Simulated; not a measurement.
# AlO2NH4, a composed functional: a self-consistent calculation at fixed positions

Program: an electronic-structure code (development build), plane waves with its own PAW datasets. The system is an isolated atom, molecule or cluster in a periodic box.

## Input

Lengths are in Å, energies in eV and positions fractional. Keys for the starting density, mixing and convergence are left out.

```yaml
crystal:
  lattice:
    - [13.230386, 0.0, 0.0]
    - [0.0, 15.037864, 0.0]
    - [0.0, 0.0, 14.480441]
  atoms:
    - { symbol: Al, position: [0.518876585, 0.439627554, 0.5381886] }
    - { symbol: O, position: [0.487418317, 0.493436114, 0.425326298] }
    - { symbol: "N", position: [0.508298647, 0.582448513, 0.436621369] }
    - { symbol: O, position: [0.415967463, 0.623254569, 0.445705617] }
    - { symbol: H, position: [0.590252713, 0.360497672, 0.535318911] }
    - { symbol: H, position: [0.474710902, 0.472208858, 0.625625004] }
    - { symbol: H, position: [0.539011182, 0.605037286, 0.374374996] }
    - { symbol: H, position: [0.409747287, 0.639502328, 0.510109282] }
kpoints:
  mp_grid: { grid: [1, 1, 1], shift: [0.0, 0.0, 0.0] }
magnetization:
  spin_polarized: false
scf:
  occupations: { method: cold, width: 0.0189 }
  lower_state_search: "off"
hamiltonian:
  pseudopotentials: { kind: paw }
  xc: { exchange: r2scan, correlation: pbe }
basis:
  ecutwfc: 500
```

## Result

- Free energy: -2122.0788 eV per cell, -265.2599 eV per atom (its zero depends on the PAW datasets)
- Energy extrapolated to zero smearing: -2122.0788 eV per cell
- Valence electrons: 24
- k-points at the start of the run: 1
- Spin: not polarised

Electrons near each atom are the smooth valence density's integral over a sphere (radii in Å: Al 1.40, O 0.95, N 1.02, H 0.66). The spheres may overlap, only waves up to 11 Å⁻¹ are summed, and the values aren't ionic charges.

| Atom | Electrons |
|---|---|
| Al 1 | 2.59 |
| O 2 | 5.92 |
| N 3 | 5.71 |
| O 4 | 6.04 |
| H 5 | 0.72 |
| H 6 | 0.74 |
| H 7 | 0.93 |
| H 8 | 1.06 |

Long-wave Fourier components of the smooth valence density, as its integral over the cell times exp(-iG·r), in electrons:

| h k l | d, Å | Re | Im |
|---|---|---|---|
| 0 1 0 | 15.038 | -20.0 | 5.71 |
| 0 0 1 | 14.480 | -21.4 | -5.75 |
| 1 0 0 | 13.230 | -22.1 | -2.82 |
| 0 1 1 | 10.431 | 20.8 | -0.34 |
| 0 1 -1 | 10.431 | 14.7 | -10.1 |
| 1 1 0 | 9.933 | 21.4 | -2.98 |
| 1 -1 0 | 9.933 | 15.9 | 7.20 |
| 1 0 1 | 9.767 | 18.6 | 7.99 |
| 1 0 -1 | 9.767 | 20.7 | -2.80 |
| 1 1 1 | 8.191 | -21.1 | -2.36 |
| 1 1 -1 | 8.191 | -17.1 | 7.81 |
| 1 -1 1 | 8.191 | -10.4 | -10.7 |
| 1 -1 -1 | 8.191 | -17.4 | -2.44 |
| 0 2 0 | 7.519 | 10.7 | -8.19 |

This state isn't known to be the ground state.
